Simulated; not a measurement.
# Zn18O17P, PBE: a self-consistent calculation at fixed positions

Program: an electronic-structure code (development build), plane waves with its own PAW datasets. The cell is a crystal's, with a point defect. It was generated, and needn't be a real material.

## Input

Lengths are in Å, energies in eV and positions fractional. Keys for the starting density, mixing and convergence are left out.

```yaml
crystal:
  lattice:
    - [9.74803129, 0.0, 0.0]
    - [-4.87401564, 8.44204273, 0.0]
    - [0.0, 0.0, 5.24769018]
  atoms:
    - { symbol: Zn, position: [0.111111111, 0.888888889, 0.0] }
    - { symbol: Zn, position: [0.111111111, 0.222222222, 0.0] }
    - { symbol: Zn, position: [0.111111111, 0.555555556, 0.0] }
    - { symbol: Zn, position: [0.444444444, 0.888888889, 0.0] }
    - { symbol: Zn, position: [0.444444444, 0.222222222, 0.0] }
    - { symbol: Zn, position: [0.444444444, 0.555555556, 0.0] }
    - { symbol: Zn, position: [0.777777778, 0.888888889, 0.0] }
    - { symbol: Zn, position: [0.777777778, 0.222222222, 0.0] }
    - { symbol: Zn, position: [0.777777778, 0.555555556, 0.0] }
    - { symbol: Zn, position: [0.222222222, 0.777777778, 0.5] }
    - { symbol: Zn, position: [0.222222222, 0.111111111, 0.5] }
    - { symbol: Zn, position: [0.222222222, 0.444444444, 0.5] }
    - { symbol: Zn, position: [0.555555556, 0.777777778, 0.5] }
    - { symbol: Zn, position: [0.555555556, 0.111111111, 0.5] }
    - { symbol: Zn, position: [0.555555556, 0.444444444, 0.5] }
    - { symbol: Zn, position: [0.888888889, 0.777777778, 0.5] }
    - { symbol: Zn, position: [0.888888889, 0.111111111, 0.5] }
    - { symbol: Zn, position: [0.888888889, 0.444444444, 0.5] }
    - { symbol: O, position: [0.111111111, 0.888888889, 0.379] }
    - { symbol: O, position: [0.111111111, 0.222222222, 0.379] }
    - { symbol: O, position: [0.111111111, 0.555555556, 0.379] }
    - { symbol: O, position: [0.444444444, 0.888888889, 0.379] }
    - { symbol: O, position: [0.444444444, 0.222222222, 0.379] }
    - { symbol: O, position: [0.444444444, 0.555555556, 0.379] }
    - { symbol: O, position: [0.777777778, 0.888888889, 0.379] }
    - { symbol: O, position: [0.777777778, 0.222222222, 0.379] }
    - { symbol: O, position: [0.777777778, 0.555555556, 0.379] }
    - { symbol: O, position: [0.222222222, 0.777777778, 0.879] }
    - { symbol: O, position: [0.222222222, 0.111111111, 0.879] }
    - { symbol: O, position: [0.222222222, 0.444444444, 0.879] }
    - { symbol: O, position: [0.555555556, 0.777777778, 0.879] }
    - { symbol: O, position: [0.555555556, 0.111111111, 0.879] }
    - { symbol: O, position: [0.555555556, 0.444444444, 0.879] }
    - { symbol: O, position: [0.888888889, 0.777777778, 0.879] }
    - { symbol: O, position: [0.888888889, 0.111111111, 0.879] }
    - { symbol: P, position: [0.888888889, 0.444444444, 0.879], spin: 1.0 }
kpoints:
  mp_grid: { grid: [2, 2, 4], shift: [0.0, 0.0, 0.0] }
magnetization:
  spin_polarized: true
scf:
  occupations: { method: fermi_dirac }
hamiltonian:
  pseudopotentials: { kind: paw }
  xc: pbe
basis:
  ecutwfc: 420
```

## Result

- Free energy: -70146.8740 eV per cell, -1948.5243 eV per atom (its zero depends on the PAW datasets)
- Energy extrapolated to zero smearing: -70146.7726 eV per cell
- Valence electrons: 323
- k-points at the start of the run: 6
- Spin: collinear, with every site's spin moment under 0.01 μB

Electrons near each atom are the smooth valence density's integral over a sphere (radii in Å: Zn 1.40, O 0.95, P 1.39). The spheres may overlap, only waves up to 11 Å⁻¹ are summed, and the values aren't ionic charges.

| Atom | Electrons |
|---|---|
| Zn 1 | 11.79 |
| Zn 2 | 11.79 |
| Zn 3 | 12.13 |
| Zn 4 | 11.80 |
| Zn 5 | 11.79 |
| Zn 6 | 11.80 |
| Zn 7 | 11.80 |
| Zn 8 | 12.13 |
| Zn 9 | 12.13 |
| Zn 10 | 11.79 |
| Zn 11 | 11.80 |
| Zn 12 | 11.79 |
| Zn 13 | 11.80 |
| Zn 14 | 11.79 |
| Zn 15 | 11.79 |
| Zn 16 | 11.79 |
| Zn 17 | 11.79 |
| Zn 18 | 12.13 |
| O 19 | 5.72 |
| O 20 | 5.72 |
| O 21 | 5.72 |
| O 22 | 5.72 |
| O 23 | 5.72 |
| O 24 | 5.72 |
| O 25 | 5.72 |
| O 26 | 5.72 |
| O 27 | 5.72 |
| O 28 | 5.72 |
| O 29 | 5.72 |
| O 30 | 5.72 |
| O 31 | 5.72 |
| O 32 | 5.72 |
| O 33 | 5.72 |
| O 34 | 5.72 |
| O 35 | 5.72 |
| P 36 | 6.03 |

Long-wave Fourier components of the smooth valence density, as its integral over the cell times exp(-iG·r), in electrons:

| h k l | d, Å | Re | Im |
|---|---|---|---|
| 0 1 0 | 8.442 | 1.24 | 0.44 |
| 1 0 0 | 8.442 | -1.00 | -0.85 |
| 1 -1 0 | 8.442 | 1.24 | 0.44 |
| 0 0 1 | 5.248 | -1.30 | -1.18 |
| 1 1 0 | 4.874 | 0.91 | 1.58 |
| 1 -2 0 | 4.874 | -1.83 | 0.00 |
| 2 -1 0 | 4.874 | 0.91 | 1.58 |
| 0 1 1 | 4.457 | 0.88 | 1.71 |
| 0 1 -1 | 4.457 | 1.80 | -0.78 |
| 1 0 1 | 4.457 | -0.23 | -1.95 |
| 1 0 -1 | 4.457 | -1.92 | 0.10 |
| 1 -1 1 | 4.457 | 0.88 | 1.71 |
| 1 -1 -1 | 4.457 | 1.80 | -0.78 |
| 0 2 0 | 4.221 | -1.60 | -1.26 |

This state isn't known to be the ground state.
